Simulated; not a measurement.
# KAg2Se4Sb, r2SCAN: a self-consistent calculation at fixed positions

Program: an electronic-structure code (development build), plane waves with its own PAW datasets. The cell is a known structure type with other elements put in, then strained and with its atoms displaced. It was generated, and needn't be a real material.

## Input

Lengths are in Å, energies in eV and positions fractional. Keys for the starting density, mixing and convergence are left out.

```yaml
crystal:
  lattice:
    - [-3.643714, 3.622504, 4.435086]
    - [3.653305, -3.596047, 4.421322]
    - [3.672569, 3.624903, -4.413495]
  atoms:
    - { symbol: K, position: [0.037676, 0.028441, 0.026062] }
    - { symbol: Ag, position: [0.739393, 0.248091, 0.48582] }
    - { symbol: Ag, position: [0.251063, 0.723171, 0.485649] }
    - { symbol: Se, position: [0.891098, 0.449833, 0.005273] }
    - { symbol: Se, position: [0.56981, 0.588543, 0.43967] }
    - { symbol: Se, position: [0.459642, 0.839114, 0.000785] }
    - { symbol: Se, position: [0.137076, 0.176198, 0.616232] }
    - { symbol: Sb, position: [0.535026, 0.512179, 0.02615] }
kpoints:
  mp_grid: { grid: [3, 3, 4], shift: [0.5, 0.0, 0.0] }
magnetization:
  spin_polarized: false
scf:
  occupations: { method: fermi_dirac }
  lower_state_search: "off"
hamiltonian:
  pseudopotentials: { kind: paw }
  xc: r2scan
basis:
  ecutwfc: 500
```

## Result

- Free energy: -45165.1709 eV per cell, -5645.6464 eV per atom (its zero depends on the PAW datasets)
- Energy extrapolated to zero smearing: -45165.1683 eV per cell
- Valence electrons: 126
- k-points at the start of the run: 19
- Spin: not polarised

Electrons near each atom are the smooth valence density's integral over a sphere (radii in Å: K 1.40, Ag 1.40, Se 1.40, Sb 1.40). The spheres may overlap, only waves up to 11 Å⁻¹ are summed, and the values aren't ionic charges.

| Atom | Electrons |
|---|---|
| K 1 | 7.81 |
| Ag 2 | 17.94 |
| Ag 3 | 17.96 |
| Se 4 | 15.01 |
| Se 5 | 15.04 |
| Se 6 | 15.09 |
| Se 7 | 14.98 |
| Sb 8 | 13.15 |

Long-wave Fourier components of the smooth valence density, as its integral over the cell times exp(-iG·r), in electrons:

| h k l | d, Å | Re | Im |
|---|---|---|---|
| 0 1 0 | 5.651 | -19.4 | 1.82 |
| 1 0 -1 | 5.639 | -11.3 | -2.71 |
| 1 0 0 | 5.625 | -12.5 | 1.60 |
| 0 1 -1 | 5.592 | -13.1 | -0.16 |
| 0 0 1 | 5.173 | -9.28 | -2.42 |
| 1 -1 0 | 5.132 | -9.28 | 9.37 |
| 1 1 -1 | 4.428 | -31.0 | -2.56 |
| 1 -1 -1 | 3.663 | 5.18 | -6.80 |
| 1 -1 1 | 3.624 | 1.77 | 0.82 |
| 1 1 0 | 3.373 | 33.3 | -43.3 |
| 2 0 -1 | 3.357 | 43.7 | 33.0 |
| 1 1 -2 | 3.354 | 41.1 | -40.3 |
| 0 2 -1 | 3.348 | 43.7 | 42.2 |
| 0 1 1 | 3.080 | 7.32 | 16.0 |

This state isn't known to be the ground state.
